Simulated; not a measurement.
# Se8Eu2Au2, a composed functional: a self-consistent calculation at fixed positions

Program: an electronic-structure code (development build), plane waves with its own PAW datasets. The cell is a known structure type with other elements put in, then strained and with its atoms displaced. It was generated, and needn't be a real material.

## Input

Lengths are in Å, energies in eV and positions fractional. Keys for the starting density, mixing and convergence are left out.

```yaml
crystal:
  lattice:
    - [-0.039489, 7.156728, 0.016828]
    - [7.121522, -0.039489, -0.090136]
    - [3.62484, 3.54297, -6.700123]
  atoms:
    - { symbol: Se, position: [0.792801, 0.322814, 0.722422] }
    - { symbol: Se, position: [0.346766, 0.447477, 0.742759] }
    - { symbol: Se, position: [0.450144, 0.934509, 0.74686] }
    - { symbol: Se, position: [0.932956, 0.781014, 0.765775] }
    - { symbol: Se, position: [0.688768, 0.545821, 0.270242] }
    - { symbol: Se, position: [0.205489, 0.723556, 0.273792] }
    - { symbol: Se, position: [0.045323, 0.180725, 0.272454] }
    - { symbol: Se, position: [0.57107, 0.012582, 0.27479] }
    - { symbol: Eu, position: [0.251875, 0.260836, 0.492518] }
    - { symbol: Eu, position: [0.735893, 0.744787, 0.49111] }
    - { symbol: Au, position: [0.492744, 0.027588, 0.994889] }
    - { symbol: Au, position: [0.994898, 0.477791, 0.021068] }
kpoints:
  mp_grid: { grid: [3, 3, 3], shift: [0.0, 0.0, 0.5] }
magnetization:
  spin_polarized: false
scf:
  occupations: { method: fermi_dirac }
  lower_state_search: standard
hamiltonian:
  pseudopotentials: { kind: paw }
  xc: { exchange: r2scan, correlation: pbesol }
basis:
  ecutwfc: 500
```

## Result

- Free energy: -87801.7459 eV per cell, -7316.8122 eV per atom (its zero depends on the PAW datasets)
- Energy extrapolated to zero smearing: -87801.5244 eV per cell
- Valence electrons: 200
- k-points at the start of the run: 14
- Spin: not polarised

Electrons near each atom are the smooth valence density's integral over a sphere (radii in Å: Se 1.40, Eu 1.40, Au 1.40). The spheres may overlap, only waves up to 11 Å⁻¹ are summed, and the values aren't ionic charges.

| Atom | Electrons |
|---|---|
| Se 1 | 15.00 |
| Se 2 | 14.91 |
| Se 3 | 14.86 |
| Se 4 | 14.89 |
| Se 5 | 14.93 |
| Se 6 | 14.98 |
| Se 7 | 15.02 |
| Se 8 | 14.97 |
| Eu 9 | 14.49 |
| Eu 10 | 14.68 |
| Au 11 | 17.91 |
| Au 12 | 17.84 |

Long-wave Fourier components of the smooth valence density, as its integral over the cell times exp(-iG·r), in electrons:

| h k l | d, Å | Re | Im |
|---|---|---|---|
| 0 0 1 | 6.662 | -5.66 | -2.90 |
| 0 1 1 | 6.346 | 3.78 | -7.48 |
| 1 0 0 | 6.316 | -7.02 | 5.02 |
| 1 0 1 | 6.293 | 1.41 | -8.66 |
| 0 1 0 | 6.215 | -1.30 | 1.32 |
| 1 -1 0 | 5.075 | -21.6 | -1.54 |
| 1 1 1 | 5.020 | -30.4 | 3.63 |
| 1 -1 -1 | 4.079 | -54.6 | -5.36 |
| 1 1 2 | 4.037 | -56.7 | 1.47 |
| 1 -1 1 | 3.997 | -40.0 | -3.57 |
| 1 1 0 | 3.981 | -47.0 | -6.72 |
| 0 1 2 | 3.812 | -8.93 | -1.01 |
| 1 0 -1 | 3.781 | 3.51 | 4.84 |
| 1 0 2 | 3.766 | 5.30 | -6.61 |

This state isn't known to be the ground state.
